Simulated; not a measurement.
# Nd2Se2Cu4, revPBE: a self-consistent calculation at fixed positions

Program: an electronic-structure code (development build), plane waves with its own PAW datasets. The cell is a known structure type with other elements put in, then strained and with its atoms displaced. It was generated, and needn't be a real material.

## Input

Lengths are in Å, energies in eV and positions fractional. Keys for the starting density, mixing and convergence are left out.

```yaml
crystal:
  lattice:
    - [3.720762, -0.011814, 0.001711]
    - [1.895068, -10.869106, -0.010375]
    - [-0.001712, -0.003827, -3.695594]
  atoms:
    - { symbol: Nd, position: [0.172497, 0.665007, 0.750822] }
    - { symbol: Nd, position: [0.840812, 0.338544, 0.286359] }
    - { symbol: Se, position: [0.29055, 0.43298, 0.762943] }
    - { symbol: Se, position: [0.696732, 0.57879, 0.233411] }
    - { symbol: Cu, position: [0.902718, 0.158423, 0.737078] }
    - { symbol: Cu, position: [0.106813, 0.872402, 0.236333] }
    - { symbol: Cu, position: [0.509535, 0.869252, 0.73089] }
    - { symbol: Cu, position: [0.453239, 0.143668, 0.229933] }
kpoints:
  mp_grid: { grid: [5, 2, 5], shift: [0.0, 0.5, 0.5] }
magnetization:
  spin_polarized: false
scf:
  occupations: { method: fermi_dirac }
  lower_state_search: "off"
hamiltonian:
  pseudopotentials: { kind: paw }
  xc: revpbe
basis:
  ecutwfc: 420
```

## Result

- Free energy: -52136.5481 eV per cell, -6517.0685 eV per atom (its zero depends on the PAW datasets)
- Energy extrapolated to zero smearing: -52136.0021 eV per cell
- Valence electrons: 136
- k-points at the start of the run: 25
- Spin: not polarised

Electrons near each atom are the smooth valence density's integral over a sphere (radii in Å: Nd 1.40, Se 1.40, Cu 1.40). The spheres may overlap, only waves up to 11 Å⁻¹ are summed, and the values aren't ionic charges.

| Atom | Electrons |
|---|---|
| Nd 1 | 11.84 |
| Nd 2 | 11.86 |
| Se 3 | 15.43 |
| Se 4 | 15.42 |
| Cu 5 | 18.47 |
| Cu 6 | 18.37 |
| Cu 7 | 18.40 |
| Cu 8 | 18.37 |

Long-wave Fourier components of the smooth valence density, as its integral over the cell times exp(-iG·r), in electrons:

| h k l | d, Å | Re | Im |
|---|---|---|---|
| 0 1 0 | 10.863 | 5.88 | -2.04 |
| 0 2 0 | 5.431 | -5.89 | 0.90 |
| 0 0 1 | 3.696 | 0.60 | 0.26 |
| 1 1 0 | 3.671 | 9.76 | -6.17 |
| 1 0 0 | 3.663 | -4.46 | -5.03 |
| 0 3 0 | 3.621 | -42.3 | 11.4 |
| 0 1 1 | 3.501 | -2.81 | -0.89 |
| 0 1 -1 | 3.497 | 1.04 | 2.63 |
| 1 2 0 | 3.318 | 10.1 | -2.25 |
| 1 -1 0 | 3.301 | -13.2 | -0.67 |
| 0 2 1 | 3.058 | -4.40 | -5.07 |
| 0 2 -1 | 3.053 | 8.43 | -0.72 |
| 1 3 0 | 2.835 | -3.10 | 4.91 |
| 1 -2 0 | 2.817 | -25.3 | -4.08 |

This state isn't known to be the ground state.
